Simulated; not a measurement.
# Ni2CuHfYSn3, r2SCAN: a self-consistent calculation at fixed positions

Program: an electronic-structure code (development build), plane waves with its own PAW datasets. The cell is a stack of two films. It was generated, and needn't be a real material.

## Input

Lengths are in Å, energies in eV and positions fractional. Keys for the starting density, mixing and convergence are left out.

```yaml
crystal:
  lattice:
    - [4.423734, -0.027965, -0.000415]
    - [0.033485, -5.304155, 0.035103]
    - [-0.00067, -0.04735, 7.152115]
  atoms:
    - { symbol: Ni, position: [0.726859, 0.755387, 0.135313], spin: 2.0 }
    - { symbol: Ni, position: [0.253823, 0.477845, 0.130776], spin: 2.0 }
    - { symbol: Cu, position: [0.686687, 0.276666, 0.195549], spin: 1.0 }
    - { symbol: Hf, position: [0.172996, 0.952743, 0.14549] }
    - { symbol: "Y", position: [0.960082, 0.392998, 0.495043] }
    - { symbol: Sn, position: [0.579982, 0.852194, 0.495971] }
    - { symbol: Sn, position: [0.533468, 0.329704, 0.791566] }
    - { symbol: Sn, position: [0.945431, 0.848878, 0.785697] }
kpoints:
  mp_grid: { grid: [4, 4, 3], shift: [0.5, 0.0, 0.5] }
magnetization:
  spin_polarized: true
scf:
  occupations: { method: fermi_dirac }
hamiltonian:
  pseudopotentials: { kind: paw }
  xc: r2scan
basis:
  ecutwfc: 500
```

## Result

- Free energy: -56029.5928 eV per cell, -7003.6991 eV per atom (its zero depends on the PAW datasets)
- Energy extrapolated to zero smearing: -56029.5286 eV per cell
- Valence electrons: 134
- k-points at the start of the run: 24
- Spin: collinear, with every site's spin moment under 0.01 μB

Electrons near each atom are the smooth valence density's integral over a sphere (radii in Å: Ni 1.38, Cu 1.40, Hf 1.40, Y 1.40, Sn 1.40). The spheres may overlap, only waves up to 11 Å⁻¹ are summed, and the values aren't ionic charges.

| Atom | Electrons |
|---|---|
| Ni 1 | 17.91 |
| Ni 2 | 17.71 |
| Cu 3 | 18.74 |
| Hf 4 | 24.11 |
| Y 5 | 8.95 |
| Sn 6 | 12.38 |
| Sn 7 | 12.22 |
| Sn 8 | 12.39 |

Long-wave Fourier components of the smooth valence density, as its integral over the cell times exp(-iG·r), in electrons:

| h k l | d, Å | Re | Im |
|---|---|---|---|
| 0 0 1 | 7.152 | 27.7 | -37.6 |
| 0 1 0 | 5.303 | 4.37 | 6.86 |
| 1 0 0 | 4.423 | -1.71 | 9.28 |
| 0 1 1 | 4.287 | 0.86 | 1.58 |
| 0 1 -1 | 4.233 | 0.35 | 3.92 |
| 1 0 -1 | 3.763 | 8.42 | -11.4 |
| 1 0 1 | 3.761 | -1.07 | -11.0 |
| 0 0 2 | 3.576 | -21.0 | -48.2 |
| 1 1 0 | 3.418 | 8.69 | 10.0 |
| 1 -1 0 | 3.376 | 10.2 | -12.2 |
| 1 1 1 | 3.094 | 3.10 | 9.01 |
| 1 1 -1 | 3.074 | 26.8 | 17.0 |
| 1 -1 -1 | 3.063 | 13.1 | -22.1 |
| 1 -1 1 | 3.043 | 19.7 | -9.25 |

This state isn't known to be the ground state.
